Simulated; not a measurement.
# MoPt6CoLa2, PBE: a self-consistent calculation at fixed positions

Program: an electronic-structure code (development build), plane waves with its own PAW datasets. The cell is a known structure type with other elements put in, at an estimated volume. It was generated, and needn't be a real material.

## Input

Lengths are in Å, energies in eV and positions fractional. Keys for the starting density, mixing and convergence are left out.

```yaml
crystal:
  lattice:
    - [0.0, 4.373576, 4.373576]
    - [4.373576, 0.0, 4.373576]
    - [4.373576, 4.373576, 0.0]
  atoms:
    - { symbol: Mo, position: [0.0, 0.0, 0.0] }
    - { symbol: Pt, position: [0.75, 0.25, 0.25] }
    - { symbol: Pt, position: [0.25, 0.75, 0.25] }
    - { symbol: Pt, position: [0.25, 0.75, 0.75] }
    - { symbol: Pt, position: [0.75, 0.25, 0.75] }
    - { symbol: Pt, position: [0.25, 0.25, 0.75] }
    - { symbol: Pt, position: [0.75, 0.75, 0.25] }
    - { symbol: Co, position: [0.5, 0.5, 0.5] }
    - { symbol: La, position: [0.25, 0.25, 0.25] }
    - { symbol: La, position: [0.75, 0.75, 0.75] }
kpoints:
  mp_grid: { grid: [4, 4, 4], shift: [0.0, 0.0, 0.0] }
magnetization:
  spin_polarized: false
scf:
  occupations: { method: fermi_dirac, width: 0.0356 }
  lower_state_search: "off"
hamiltonian:
  pseudopotentials: { kind: paw }
  xc: pbe
basis:
  ecutwfc: 420
```

## Result

- Free energy: -97713.8686 eV per cell, -9771.3869 eV per atom (its zero depends on the PAW datasets)
- Energy extrapolated to zero smearing: -97713.8499 eV per cell
- Valence electrons: 161
- k-points at the start of the run: 8
- Spin: not polarised

Electrons near each atom are the smooth valence density's integral over a sphere (radii in Å: Mo 1.40, Pt 1.40, Co 1.39, La 1.40). The spheres may overlap, only waves up to 11 Å⁻¹ are summed, and the values aren't ionic charges.

| Atom | Electrons |
|---|---|
| Mo 1 | 15.13 |
| Pt 2 | 17.59 |
| Pt 3 | 17.59 |
| Pt 4 | 17.59 |
| Pt 5 | 17.59 |
| Pt 6 | 17.59 |
| Pt 7 | 17.59 |
| Co 8 | 18.87 |
| La 9 | 8.35 |
| La 10 | 8.35 |

Long-wave Fourier components of the smooth valence density, as its integral over the cell times exp(-iG·r), in electrons:

| h k l | d, Å | Re | Im |
|---|---|---|---|
| 0 0 1 | 5.050 | -3.99 | 0.00 |
| 0 1 0 | 5.050 | -3.99 | 0.00 |
| 1 0 0 | 5.050 | -3.99 | 0.00 |
| 1 1 1 | 5.050 | -3.99 | 0.00 |
| 0 1 1 | 4.374 | 39.9 | 0.00 |
| 1 0 1 | 4.374 | 39.9 | 0.00 |
| 1 1 0 | 4.374 | 39.9 | 0.00 |
| 0 1 -1 | 3.093 | 6.82 | 0.00 |
| 1 0 -1 | 3.093 | 6.82 | 0.00 |
| 1 1 2 | 3.093 | 6.82 | 0.00 |
| 1 2 1 | 3.093 | 6.82 | 0.00 |
| 1 -1 0 | 3.093 | 6.82 | 0.00 |
| 2 1 1 | 3.093 | 6.82 | 0.00 |
| 0 1 2 | 2.637 | -5.10 | 0.00 |

This state isn't known to be the ground state.
